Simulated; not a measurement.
# Re2O2Br2, a composed functional: a self-consistent calculation at fixed positions

Program: an electronic-structure code (development build), plane waves with its own PAW datasets. The cell is a known structure type with other elements put in, at an estimated volume. It was generated, and needn't be a real material.

## Input

Lengths are in Å, energies in eV and positions fractional. Keys for the starting density, mixing and convergence are left out.

```yaml
crystal:
  lattice:
    - [3.84267157, 0.0, 0.0]
    - [0.0, 3.44059015, 0.0]
    - [0.0, 0.0, 8.57602787]
  atoms:
    - { symbol: Re, position: [0.25, 0.25, 0.104] }
    - { symbol: Re, position: [0.75, 0.75, 0.896] }
    - { symbol: O, position: [0.25, 0.75, 0.963] }
    - { symbol: O, position: [0.75, 0.25, 0.037] }
    - { symbol: Br, position: [0.25, 0.75, 0.328] }
    - { symbol: Br, position: [0.75, 0.25, 0.672] }
kpoints:
  mp_grid: { grid: [5, 5, 2], shift: [0.5, 0.0, 0.0] }
magnetization:
  spin_polarized: false
scf:
  occupations: { method: fermi_dirac }
  lower_state_search: "off"
hamiltonian:
  pseudopotentials: { kind: paw }
  xc: { exchange: r2scan, correlation: pbe }
basis:
  ecutwfc: 500
```

## Result

- Free energy: -28475.8128 eV per cell, -4745.9688 eV per atom (its zero depends on the PAW datasets)
- Energy extrapolated to zero smearing: -28475.7132 eV per cell
- Valence electrons: 56
- k-points at the start of the run: 18
- Spin: not polarised

Electrons near each atom are the smooth valence density's integral over a sphere (radii in Å: Re 1.40, O 0.95, Br 1.40). The spheres may overlap, only waves up to 11 Å⁻¹ are summed, and the values aren't ionic charges.

| Atom | Electrons |
|---|---|
| Re 1 | 13.85 |
| Re 2 | 13.85 |
| O 3 | 5.89 |
| O 4 | 5.89 |
| Br 5 | 6.18 |
| Br 6 | 6.18 |

Long-wave Fourier components of the smooth valence density, as its integral over the cell times exp(-iG·r), in electrons:

| h k l | d, Å | Re | Im |
|---|---|---|---|
| 0 0 1 | 8.576 | 27.1 | 0.00 |
| 0 0 2 | 4.288 | 9.75 | 0.00 |
| 1 0 1 | 3.507 | -15.7 | 0.00 |
| 1 0 -1 | 3.507 | 15.7 | 0.00 |
| 0 1 1 | 3.193 | -7.02 | 0.00 |
| 0 1 -1 | 3.193 | 7.02 | 0.00 |
| 1 0 2 | 2.862 | -7.03 | 0.00 |
| 1 0 -2 | 2.862 | 7.03 | 0.00 |
| 0 0 3 | 2.859 | 5.88 | 0.00 |
| 0 1 2 | 2.683 | -21.3 | 0.00 |
| 0 1 -2 | 2.683 | 21.3 | 0.00 |
| 1 1 0 | 2.563 | -1.87 | 0.00 |
| 1 -1 0 | 2.563 | 1.87 | 0.00 |
| 1 1 1 | 2.456 | -4.52 | 0.00 |

This state isn't known to be the ground state.
